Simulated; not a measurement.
# P6Rb2NaCr, PBE: a self-consistent calculation at fixed positions

Program: an electronic-structure code (development build), plane waves with its own PAW datasets. The cell is a known structure type with other elements put in, at an estimated volume. It was generated, and needn't be a real material.

## Input

Lengths are in Å, energies in eV and positions fractional. Keys for the starting density, mixing and convergence are left out.

```yaml
crystal:
  lattice:
    - [0.0, 4.551908, 4.551908]
    - [4.551908, 0.0, 4.551908]
    - [4.551908, 4.551908, 0.0]
  atoms:
    - { symbol: P, position: [0.78, 0.22, 0.22] }
    - { symbol: P, position: [0.22, 0.78, 0.22] }
    - { symbol: P, position: [0.22, 0.78, 0.78] }
    - { symbol: P, position: [0.78, 0.22, 0.78] }
    - { symbol: P, position: [0.22, 0.22, 0.78] }
    - { symbol: P, position: [0.78, 0.78, 0.22] }
    - { symbol: Rb, position: [0.25, 0.25, 0.25] }
    - { symbol: Rb, position: [0.75, 0.75, 0.75] }
    - { symbol: Na, position: [0.5, 0.5, 0.5] }
    - { symbol: Cr, position: [0.0, 0.0, 0.0] }
kpoints:
  mp_grid: { grid: [4, 4, 4], shift: [0.0, 0.0, 0.0] }
magnetization:
  spin_polarized: false
scf:
  occupations: { method: fermi_dirac }
  lower_state_search: "off"
hamiltonian:
  pseudopotentials: { kind: paw }
  xc: pbe
basis:
  ecutwfc: 420
```

## Result

- Free energy: -15926.0149 eV per cell, -1592.6015 eV per atom (its zero depends on the PAW datasets)
- Energy extrapolated to zero smearing: -15925.9410 eV per cell
- Valence electrons: 71
- k-points at the start of the run: 8
- Spin: not polarised

Electrons near each atom are the smooth valence density's integral over a sphere (radii in Å: P 1.39, Rb 1.40, Na 1.40, Cr 1.40). The spheres may overlap, only waves up to 11 Å⁻¹ are summed, and the values aren't ionic charges.

| Atom | Electrons |
|---|---|
| P 1 | 4.69 |
| P 2 | 4.69 |
| P 3 | 4.69 |
| P 4 | 4.69 |
| P 5 | 4.69 |
| P 6 | 4.69 |
| Rb 7 | 7.57 |
| Rb 8 | 7.57 |
| Na 9 | 8.78 |
| Cr 10 | 16.06 |

Long-wave Fourier components of the smooth valence density, as its integral over the cell times exp(-iG·r), in electrons:

| h k l | d, Å | Re | Im |
|---|---|---|---|
| 0 0 1 | 5.256 | 8.19 | 0.00 |
| 0 1 0 | 5.256 | 8.19 | 0.00 |
| 1 0 0 | 5.256 | 8.19 | 0.00 |
| 1 1 1 | 5.256 | 8.19 | 0.00 |
| 0 1 1 | 4.552 | 13.8 | 0.00 |
| 1 0 1 | 4.552 | 13.8 | 0.00 |
| 1 1 0 | 4.552 | 13.8 | 0.00 |
| 0 1 -1 | 3.219 | 22.4 | 0.00 |
| 1 0 -1 | 3.219 | 22.4 | 0.00 |
| 1 1 2 | 3.219 | 22.4 | 0.00 |
| 1 2 1 | 3.219 | 22.4 | 0.00 |
| 1 -1 0 | 3.219 | 22.4 | 0.00 |
| 2 1 1 | 3.219 | 22.4 | 0.00 |
| 0 1 2 | 2.745 | 2.14 | 0.00 |

This state isn't known to be the ground state.
